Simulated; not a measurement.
# Yb4Cd3HgAu4, a composed functional: a self-consistent calculation at fixed positions

Program: an electronic-structure code (development build), plane waves with its own PAW datasets. The cell is a crystal's, with a point defect. It was generated, and needn't be a real material.

## Input

Lengths are in Å, energies in eV and positions fractional. Keys for the starting density, mixing and convergence are left out.

```yaml
crystal:
  lattice:
    - [7.697162, 0.141935, -0.305928]
    - [0.083989, 4.335957, 0.036865]
    - [-0.366207, 0.074575, 8.489685]
  atoms:
    - { symbol: Yb, position: [0.043187, 0.265301, 0.677353] }
    - { symbol: Yb, position: [0.451492, 0.745759, 0.180732] }
    - { symbol: Yb, position: [0.537968, 0.250373, 0.81887] }
    - { symbol: Yb, position: [0.956901, 0.745582, 0.321443] }
    - { symbol: Cd, position: [0.141186, 0.240418, 0.055668] }
    - { symbol: Hg, position: [0.356586, 0.746858, 0.557586] }
    - { symbol: Cd, position: [0.641246, 0.238637, 0.439189] }
    - { symbol: Cd, position: [0.864928, 0.760254, 0.937536] }
    - { symbol: Au, position: [0.244352, 0.257126, 0.369605] }
    - { symbol: Au, position: [0.254029, 0.749581, 0.871947] }
    - { symbol: Au, position: [0.761681, 0.240807, 0.130648] }
    - { symbol: Au, position: [0.747537, 0.739388, 0.635688] }
kpoints:
  mp_grid: { grid: [3, 4, 2], shift: [0.0, 0.5, 0.5] }
magnetization:
  spin_polarized: false
scf:
  occupations: { method: methfessel_paxton, width: 0.0463 }
  lower_state_search: standard
hamiltonian:
  pseudopotentials: { kind: paw }
  xc: { exchange: r2scan, correlation: pbe }
basis:
  ecutwfc: 500
```

## Result

- Free energy: -146497.6797 eV per cell, -12208.1400 eV per atom (its zero depends on the PAW datasets)
- Energy extrapolated to zero smearing: -146497.6788 eV per cell
- Valence electrons: 252
- k-points at the start of the run: 12
- Spin: not polarised

Electrons near each atom are the smooth valence density's integral over a sphere (radii in Å: Yb 1.40, Cd 1.40, Hg 1.40, Au 1.40). The spheres may overlap, only waves up to 11 Å⁻¹ are summed, and the values aren't ionic charges.

| Atom | Electrons |
|---|---|
| Yb 1 | 21.99 |
| Yb 2 | 21.97 |
| Yb 3 | 21.97 |
| Yb 4 | 22.00 |
| Cd 5 | 18.82 |
| Hg 6 | 18.67 |
| Cd 7 | 18.79 |
| Cd 8 | 18.82 |
| Au 9 | 17.96 |
| Au 10 | 17.95 |
| Au 11 | 17.92 |
| Au 12 | 17.95 |

Long-wave Fourier components of the smooth valence density, as its integral over the cell times exp(-iG·r), in electrons:

| h k l | d, Å | Re | Im |
|---|---|---|---|
| 0 0 1 | 8.467 | 0.00 | 0.49 |
| 1 0 0 | 7.672 | 2.09 | -1.94 |
| 1 0 -1 | 5.937 | 7.71 | 0.32 |
| 1 0 1 | 5.464 | 6.54 | -2.22 |
| 0 1 0 | 4.333 | -0.95 | -0.41 |
| 0 0 2 | 4.234 | -6.41 | 1.74 |
| 0 1 1 | 3.888 | 6.93 | -1.19 |
| 1 0 -2 | 3.845 | -6.94 | -0.96 |
| 1 1 0 | 3.837 | -0.87 | 1.43 |
| 2 0 0 | 3.836 | -4.10 | 2.92 |
| 0 1 -1 | 3.827 | -0.17 | 2.95 |
| 1 -1 0 | 3.712 | -0.92 | 2.76 |
| 2 0 -1 | 3.609 | -12.7 | 3.18 |
| 1 0 2 | 3.583 | 9.60 | -2.37 |

This state isn't known to be the ground state.
